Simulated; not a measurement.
# K2Fe2Sb2, PBE: a self-consistent calculation at fixed positions

Program: an electronic-structure code (development build), plane waves with its own PAW datasets. The cell is a known structure type with other elements put in, at an estimated volume. It was generated, and needn't be a real material.

## Input

Lengths are in Å, energies in eV and positions fractional. Keys for the starting density, mixing and convergence are left out.

```yaml
crystal:
  lattice:
    - [2.063669, 3.574379, 0.0]
    - [-2.063669, 3.574379, 0.0]
    - [0.0, 0.0, 12.468357]
  atoms:
    - { symbol: K, position: [0.3333, 0.3334, 0.7018] }
    - { symbol: K, position: [0.6666, 0.6667, 0.2018] }
    - { symbol: Fe, position: [0.0, 0.0, 0.0] }
    - { symbol: Fe, position: [0.0, 0.0, 0.5] }
    - { symbol: Sb, position: [0.3333, 0.3334, 0.3923] }
    - { symbol: Sb, position: [0.6666, 0.6667, 0.8923] }
kpoints:
  mp_grid: { grid: [5, 5, 2], shift: [0.0, 0.0, 0.0] }
magnetization:
  spin_polarized: false
scf:
  occupations: { method: cold, width: 0.0901 }
  lower_state_search: "off"
hamiltonian:
  pseudopotentials: { kind: paw }
  xc: pbe
basis:
  ecutwfc: 420
```

## Result

- Free energy: -25000.8710 eV per cell, -4166.8118 eV per atom (its zero depends on the PAW datasets)
- Energy extrapolated to zero smearing: -25000.8925 eV per cell
- Valence electrons: 80
- k-points at the start of the run: 18
- Spin: not polarised

Electrons near each atom are the smooth valence density's integral over a sphere (radii in Å: K 1.40, Fe 1.40, Sb 1.40). The spheres may overlap, only waves up to 11 Å⁻¹ are summed, and the values aren't ionic charges.

| Atom | Electrons |
|---|---|
| K 1 | 7.87 |
| K 2 | 7.87 |
| Fe 3 | 15.21 |
| Fe 4 | 15.21 |
| Sb 5 | 13.08 |
| Sb 6 | 13.08 |

Long-wave Fourier components of the smooth valence density, as its integral over the cell times exp(-iG·r), in electrons:

| h k l | d, Å | Re | Im |
|---|---|---|---|
| 0 0 2 | 6.234 | 22.6 | 17.0 |
| 0 1 0 | 3.574 | 9.03 | 0.01 |
| 1 0 0 | 3.574 | 9.03 | -0.01 |
| 1 1 0 | 3.574 | 9.04 | 0.00 |
| 0 1 1 | 3.436 | -1.39 | 16.2 |
| 0 1 -1 | 3.436 | 1.40 | 16.2 |
| 1 0 1 | 3.436 | -1.40 | 16.2 |
| 1 0 -1 | 3.436 | 1.39 | 16.2 |
| 1 1 1 | 3.436 | 1.39 | -16.2 |
| 1 1 -1 | 3.436 | -1.39 | -16.2 |
| 0 0 4 | 3.117 | 10.5 | 17.5 |
| 0 1 2 | 3.101 | 25.6 | -5.80 |
| 0 1 -2 | 3.101 | 25.6 | 5.80 |
| 1 0 2 | 3.101 | 25.6 | -5.80 |

This state isn't known to be the ground state.
